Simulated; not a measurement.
# VOCl4, HSE06: a self-consistent calculation at fixed positions

Program: an electronic-structure code (development build), plane waves with its own PAW datasets. The cell is a known structure type with other elements put in, then strained and with its atoms displaced. It was generated, and needn't be a real material.

## Input

Lengths are in Å, energies in eV and positions fractional. Keys for the starting density, mixing and convergence are left out.

```yaml
crystal:
  lattice:
    - [-0.000473, 0.004751, 4.001313]
    - [4.279088, -4.260501, 1.995113]
    - [4.242328, 4.223268, -1.996116]
  atoms:
    - { symbol: V, position: [0.005026, 0.012269, 0.995745], spin: 2.0 }
    - { symbol: O, position: [0.56352, 0.9938, 0.998382] }
    - { symbol: Cl, position: [0.362499, 0.8008, 0.297183] }
    - { symbol: Cl, position: [0.135844, 0.666915, 0.820798] }
    - { symbol: Cl, position: [0.791977, 0.210354, 0.642532] }
    - { symbol: Cl, position: [0.021449, 0.307123, 0.184024] }
kpoints:
  mp_grid: { grid: [5, 3, 3], shift: [0, 0, 0] }
magnetization:
  spin_polarized: true
scf:
  occupations: { method: fermi_dirac, width: 0.0432 }
hamiltonian:
  pseudopotentials: { kind: paw }
  xc: hse06
basis:
  ecutwfc: 420
```

## Result

- Free energy: -7800.8208 eV per cell, -1300.1368 eV per atom (its zero depends on the PAW datasets)
- Energy extrapolated to zero smearing: -7800.8206 eV per cell
- Valence electrons: 47
- k-points at the start of the run: 23
- Spin: collinear
- Total spin moment of the cell: about -1.0 μB

Electrons near each atom are the smooth valence density's integral over a sphere (radii in Å: V 1.40, O 0.95, Cl 1.28). The spheres may overlap, only waves up to 11 Å⁻¹ are summed, and the values aren't ionic charges. The spin moments are the program's own, from other spheres that don't overlap.

| Atom | Electrons | Spin moment, μB |
|---|---|---|
| V 1 | 12.68 | 0.31 |
| O 2 | 5.55 | -0.26 |
| Cl 3 | 6.09 | -0.31 |
| Cl 4 | 6.02 | -0.42 |
| Cl 5 | 6.11 | -0.12 |
| Cl 6 | 6.21 | -0.04 |

Long-wave Fourier components of the smooth valence density, as its integral over the cell times exp(-iG·r), in electrons:

| h k l | d, Å | Re | Im |
|---|---|---|---|
| 0 1 0 | 6.040 | 15.1 | -1.33 |
| 0 0 1 | 5.988 | 16.2 | -0.69 |
| 0 1 1 | 4.261 | 12.2 | 0.23 |
| 0 1 -1 | 4.244 | 11.8 | 1.95 |
| 1 0 0 | 3.623 | 10.0 | -1.17 |
| 1 0 -1 | 3.622 | 11.6 | -3.90 |
| 1 1 0 | 3.622 | 10.4 | -2.72 |
| 1 1 -1 | 3.616 | 11.3 | -2.51 |
| 0 2 0 | 3.020 | 2.05 | -1.21 |
| 0 0 2 | 2.994 | 4.22 | -0.88 |
| 1 -1 -1 | 2.765 | 1.61 | 3.11 |
| 1 -1 0 | 2.763 | -5.15 | 7.14 |
| 1 2 0 | 2.762 | 2.18 | -0.55 |
| 1 2 -1 | 2.757 | -5.32 | 5.08 |

This state isn't known to be the ground state. A hybrid can settle in a wrong state on a partly filled d or f shell, so these values are doubtful.
